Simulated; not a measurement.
# O2S2Y2Cu2, PBE: a self-consistent calculation at fixed positions

Program: an electronic-structure code (development build), plane waves with its own PAW datasets. The cell is a known structure type with other elements put in, then strained and with its atoms displaced. It was generated, and needn't be a real material.

## Input

Lengths are in Å, energies in eV and positions fractional. Keys for the starting density, mixing and convergence are left out.

```yaml
crystal:
  lattice:
    - [3.876437, 0.029994, 0.032683]
    - [0.029994, 3.82077, -0.010843]
    - [0.069976, -0.023214, 8.256745]
  atoms:
    - { symbol: O, position: [0.75297, 0.237323, 0.02073] }
    - { symbol: O, position: [0.307105, 0.748945, 0.003471] }
    - { symbol: S, position: [0.235546, 0.336117, 0.685651] }
    - { symbol: S, position: [0.70495, 0.772364, 0.368618] }
    - { symbol: "Y", position: [0.291959, 0.273866, 0.120499] }
    - { symbol: "Y", position: [0.795799, 0.762051, 0.859238] }
    - { symbol: Cu, position: [0.757552, 0.267906, 0.485496] }
    - { symbol: Cu, position: [0.211811, 0.698178, 0.49986] }
kpoints:
  mp_grid: { grid: [5, 5, 2], shift: [0.0, 0.0, 0.5] }
magnetization:
  spin_polarized: false
scf:
  occupations: { method: fermi_dirac }
  lower_state_search: "off"
hamiltonian:
  pseudopotentials: { kind: paw }
  xc: pbe
basis:
  ecutwfc: 420
```

## Result

- Free energy: -23896.3814 eV per cell, -2987.0477 eV per atom (its zero depends on the PAW datasets)
- Energy extrapolated to zero smearing: -23896.3814 eV per cell
- Valence electrons: 84
- k-points at the start of the run: 25
- Spin: not polarised

Electrons near each atom are the smooth valence density's integral over a sphere (radii in Å: O 0.95, S 1.32, Y 1.40, Cu 1.40). The spheres may overlap, only waves up to 11 Å⁻¹ are summed, and the values aren't ionic charges.

| Atom | Electrons |
|---|---|
| O 1 | 5.82 |
| O 2 | 5.81 |
| S 3 | 5.60 |
| S 4 | 5.73 |
| Y 5 | 9.35 |
| Y 6 | 8.94 |
| Cu 7 | 19.00 |
| Cu 8 | 19.14 |

Long-wave Fourier components of the smooth valence density, as its integral over the cell times exp(-iG·r), in electrons:

| h k l | d, Å | Re | Im |
|---|---|---|---|
| 0 0 1 | 8.256 | -17.4 | -0.72 |
| 0 0 2 | 4.128 | 38.7 | 2.31 |
| 1 0 0 | 3.876 | 2.32 | 0.53 |
| 0 1 0 | 3.820 | -8.44 | -0.24 |
| 1 0 1 | 3.531 | -6.86 | 1.89 |
| 1 0 -1 | 3.486 | -4.43 | -4.94 |
| 0 1 -1 | 3.475 | 12.8 | -0.06 |
| 0 1 1 | 3.459 | 1.28 | -1.79 |
| 1 0 2 | 2.850 | -13.0 | 2.60 |
| 0 1 -2 | 2.812 | 6.74 | -2.19 |
| 1 0 -2 | 2.802 | 16.9 | -1.47 |
| 0 1 2 | 2.796 | -16.7 | 1.56 |
| 0 0 3 | 2.752 | -22.6 | -9.45 |
| 1 1 0 | 2.742 | 20.9 | 8.30 |

This state isn't known to be the ground state.
